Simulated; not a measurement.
# SiCaO4La2, PBE0: a self-consistent calculation at fixed positions

Program: an electronic-structure code (development build), plane waves with its own PAW datasets. The cell is a known structure type with other elements put in, at an estimated volume. It was generated, and needn't be a real material.

## Input

Lengths are in Å, energies in eV and positions fractional. Keys for the starting density, mixing and convergence are left out.

```yaml
crystal:
  lattice:
    - [-2.853209, 2.853209, 3.666716]
    - [2.853209, -2.853209, 3.666716]
    - [2.853209, 2.853209, -3.666716]
  atoms:
    - { symbol: Si, position: [0.0, 0.0, 0.0] }
    - { symbol: Ca, position: [0.5, 0.5, 0.0] }
    - { symbol: O, position: [0.331, 0.331, 0.378] }
    - { symbol: O, position: [0.669, 0.047, 0.0] }
    - { symbol: O, position: [0.953, 0.953, 0.622] }
    - { symbol: O, position: [0.047, 0.669, 0.0] }
    - { symbol: La, position: [0.75, 0.25, 0.5] }
    - { symbol: La, position: [0.25, 0.75, 0.5] }
kpoints:
  mp_grid: { grid: [2, 2, 3], shift: [0, 0, 0] }
magnetization:
  spin_polarized: false
scf:
  occupations: { method: fermi_dirac }
hamiltonian:
  pseudopotentials: { kind: paw }
  xc: pbe0
basis:
  ecutwfc: 420
```

## Result

The hybrid ran on the mesh above. Its free energy and density were then corrected to a 4×4×5 mesh, by adding the change that a PBE run showed between the two meshes.

- Free energy: -17232.4519 eV per cell, -2154.0565 eV per atom (its zero depends on the PAW datasets)
- Valence electrons: 60
- k-points at the start of the run: 6
- Spin: not polarised

Electrons near each atom are the smooth valence density's integral over a sphere (radii in Å: Si 1.40, Ca 1.40, O 0.95, La 1.40). The spheres may overlap, only waves up to 11 Å⁻¹ are summed, and the values aren't ionic charges.

| Atom | Electrons |
|---|---|
| Si 1 | 4.50 |
| Ca 2 | 8.54 |
| O 3 | 5.81 |
| O 4 | 5.81 |
| O 5 | 5.81 |
| O 6 | 5.81 |
| La 7 | 8.63 |
| La 8 | 8.63 |

Long-wave Fourier components of the smooth valence density, as its integral over the cell times exp(-iG·r), in electrons:

| h k l | d, Å | Re | Im |
|---|---|---|---|
| 0 1 0 | 4.504 | -0.30 | -0.02 |
| 0 1 -1 | 4.504 | -0.29 | 0.00 |
| 1 0 0 | 4.504 | -0.30 | -0.02 |
| 1 0 -1 | 4.504 | -0.29 | 0.00 |
| 0 0 1 | 4.035 | -0.89 | -0.01 |
| 1 -1 0 | 4.035 | -0.80 | 0.00 |
| 1 1 -1 | 3.667 | -6.86 | 0.05 |
| 1 -1 1 | 2.853 | 1.08 | -0.04 |
| 1 -1 -1 | 2.853 | 1.08 | 0.04 |
| 0 2 -1 | 2.714 | 11.9 | -14.1 |
| 1 1 0 | 2.714 | 11.9 | 14.1 |
| 1 1 -2 | 2.714 | 11.9 | 14.1 |
| 2 0 -1 | 2.714 | 11.9 | -14.1 |
| 0 1 1 | 2.410 | -6.68 | 7.69 |

This state isn't known to be the ground state.
